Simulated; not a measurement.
# Te2OsSc6, a composed functional: a self-consistent calculation at fixed positions

Program: an electronic-structure code (development build), plane waves with its own PAW datasets. The cell matches entry 4344168 of the Crystallography Open Database, at 0.961 times its volume per atom.

## Input

Lengths are in Å, energies in eV and positions fractional. Keys for the starting density, mixing and convergence are left out.

```yaml
crystal:
  lattice:
    - [7.52762363, 0.0, 0.0]
    - [-3.76381182, 6.51911749, 0.0]
    - [0.0, 0.0, 3.81365383]
  atoms:
    - { symbol: Te, position: [0.3333, 0.6667, 0.0] }
    - { symbol: Te, position: [0.6667, 0.3333, 0.0] }
    - { symbol: Os, position: [0.0, 0.0, 0.5] }
    - { symbol: Sc, position: [0.6126, 0.0, 0.5] }
    - { symbol: Sc, position: [0.3874, 0.3874, 0.5] }
    - { symbol: Sc, position: [0.0, 0.6126, 0.5] }
    - { symbol: Sc, position: [0.2386, 0.0, 0.0] }
    - { symbol: Sc, position: [0.7614, 0.7614, 0.0] }
    - { symbol: Sc, position: [0.0, 0.2386, 0.0] }
kpoints:
  mp_grid: { grid: [3, 3, 5], shift: [0.0, 0.0, 0.0] }
magnetization:
  spin_polarized: false
scf:
  occupations: { method: fermi_dirac, width: 0.0976 }
  lower_state_search: "off"
hamiltonian:
  pseudopotentials: { kind: paw }
  xc:
    exchange: { pbe: { weight: 1.0, kappa: 0.613, mu: 0.2061 } }
    correlation: pbe
basis:
  ecutwfc: 420
```

## Result

- Free energy: -38069.7485 eV per cell, -4229.9721 eV per atom (its zero depends on the PAW datasets)
- Energy extrapolated to zero smearing: -38069.6059 eV per cell
- Valence electrons: 114
- k-points at the start of the run: 12
- Spin: not polarised

Electrons near each atom are the smooth valence density's integral over a sphere (radii in Å: Te 1.40, Os 1.40, Sc 1.40). The spheres may overlap, only waves up to 11 Å⁻¹ are summed, and the values aren't ionic charges.

| Atom | Electrons |
|---|---|
| Te 1 | 14.32 |
| Te 2 | 14.32 |
| Os 3 | 15.06 |
| Sc 4 | 9.58 |
| Sc 5 | 9.58 |
| Sc 6 | 9.58 |
| Sc 7 | 9.81 |
| Sc 8 | 9.81 |
| Sc 9 | 9.81 |

Long-wave Fourier components of the smooth valence density, as its integral over the cell times exp(-iG·r), in electrons:

| h k l | d, Å | Re | Im |
|---|---|---|---|
| 0 1 0 | 6.519 | 6.20 | 0.00 |
| 1 0 0 | 6.519 | 6.20 | 0.00 |
| 1 -1 0 | 6.519 | 6.18 | 0.00 |
| 0 0 1 | 3.814 | 11.1 | 0.00 |
| 1 1 0 | 3.764 | 16.7 | 3.23 |
| 1 -2 0 | 3.764 | 16.7 | 3.23 |
| 2 -1 0 | 3.764 | 16.7 | -3.23 |
| 0 1 1 | 3.292 | -8.74 | 0.00 |
| 0 1 -1 | 3.292 | -8.74 | 0.00 |
| 1 0 1 | 3.292 | -8.74 | 0.00 |
| 1 0 -1 | 3.292 | -8.74 | 0.00 |
| 1 -1 1 | 3.292 | -8.75 | 0.00 |
| 1 -1 -1 | 3.292 | -8.75 | 0.00 |
| 0 2 0 | 3.260 | 1.89 | 0.00 |

This state isn't known to be the ground state.
